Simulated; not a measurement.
# Li2In2O4, r2SCAN: a self-consistent calculation at fixed positions

Program: an electronic-structure code (development build), plane waves with its own PAW datasets. The cell is a crystal's, with a point defect. It was generated, and needn't be a real material. It carries a charge of +1 e.

## Input

Lengths are in Å, energies in eV and positions fractional. Keys for the starting density, mixing and convergence are left out.

```yaml
crystal:
  lattice:
    - [-0.008468, 4.490573, 0.008953]
    - [4.487634, -0.008468, 0.004623]
    - [2.234647, 2.231494, -4.765288]
  atoms:
    - { symbol: Li, position: [0.992047, 0.035233, 0.99003] }
    - { symbol: In, position: [0.753013, 0.2588, 0.493918] }
    - { symbol: Li, position: [0.48507, 0.487561, 0.019418] }
    - { symbol: In, position: [0.246763, 0.740148, 0.481507] }
    - { symbol: O, position: [0.280242, 0.254748, 0.511712] }
    - { symbol: O, position: [0.000487, 0.49595, 0.020855] }
    - { symbol: O, position: [0.494896, 0.986268, 0.012529] }
    - { symbol: O, position: [0.750712, 0.746116, 0.495794] }
kpoints:
  mp_grid: { grid: [5, 5, 4], shift: [0.5, 0.0, 0.5] }
magnetization:
  spin_polarized: false
scf:
  occupations: { method: fermi_dirac }
  lower_state_search: "off"
hamiltonian:
  pseudopotentials: { kind: paw }
  xc: r2scan
total_charge: 1
basis:
  ecutwfc: 500
```

## Result

- Free energy: -13917.5108 eV per cell, -1739.6889 eV per atom (its zero depends on the PAW datasets)
- Energy extrapolated to zero smearing: -13917.4314 eV per cell
- Valence electrons: 55
- k-points at the start of the run: 50
- Spin: not polarised

Electrons near each atom are the smooth valence density's integral over a sphere (radii in Å: Li 1.40, In 1.40, O 0.95). The spheres may overlap, only waves up to 11 Å⁻¹ are summed, and the values aren't ionic charges.

| Atom | Electrons |
|---|---|
| Li 1 | 2.78 |
| In 2 | 11.32 |
| Li 3 | 2.75 |
| In 4 | 11.28 |
| O 5 | 5.66 |
| O 6 | 5.45 |
| O 7 | 5.47 |
| O 8 | 5.63 |

Long-wave Fourier components of the smooth valence density, as the integral over the cell of the density times exp(-iG·r), in electrons:

| h k l | d, Å | Re | Im |
|---|---|---|---|
| 0 0 1 | 4.772 | -15.2 | -2.57 |
| 1 0 0 | 4.069 | -0.60 | -0.18 |
| 0 1 0 | 4.064 | -1.43 | -0.32 |
| 0 1 1 | 4.058 | 2.61 | 0.48 |
| 1 0 1 | 4.057 | 0.36 | -0.43 |
| 1 -1 0 | 3.180 | -11.8 | 0.08 |
| 1 1 1 | 3.168 | -11.7 | -2.21 |
| 1 -1 -1 | 2.648 | 0.46 | -0.40 |
| 1 -1 1 | 2.645 | 0.61 | 3.57 |
| 1 1 0 | 2.645 | 0.58 | 0.29 |
| 1 1 2 | 2.634 | 0.63 | 4.20 |
| 1 0 -1 | 2.601 | 0.60 | -0.36 |
| 0 1 -1 | 2.598 | 0.07 | -0.81 |
| 0 1 2 | 2.593 | -2.69 | 0.52 |

This state isn't known to be the ground state.
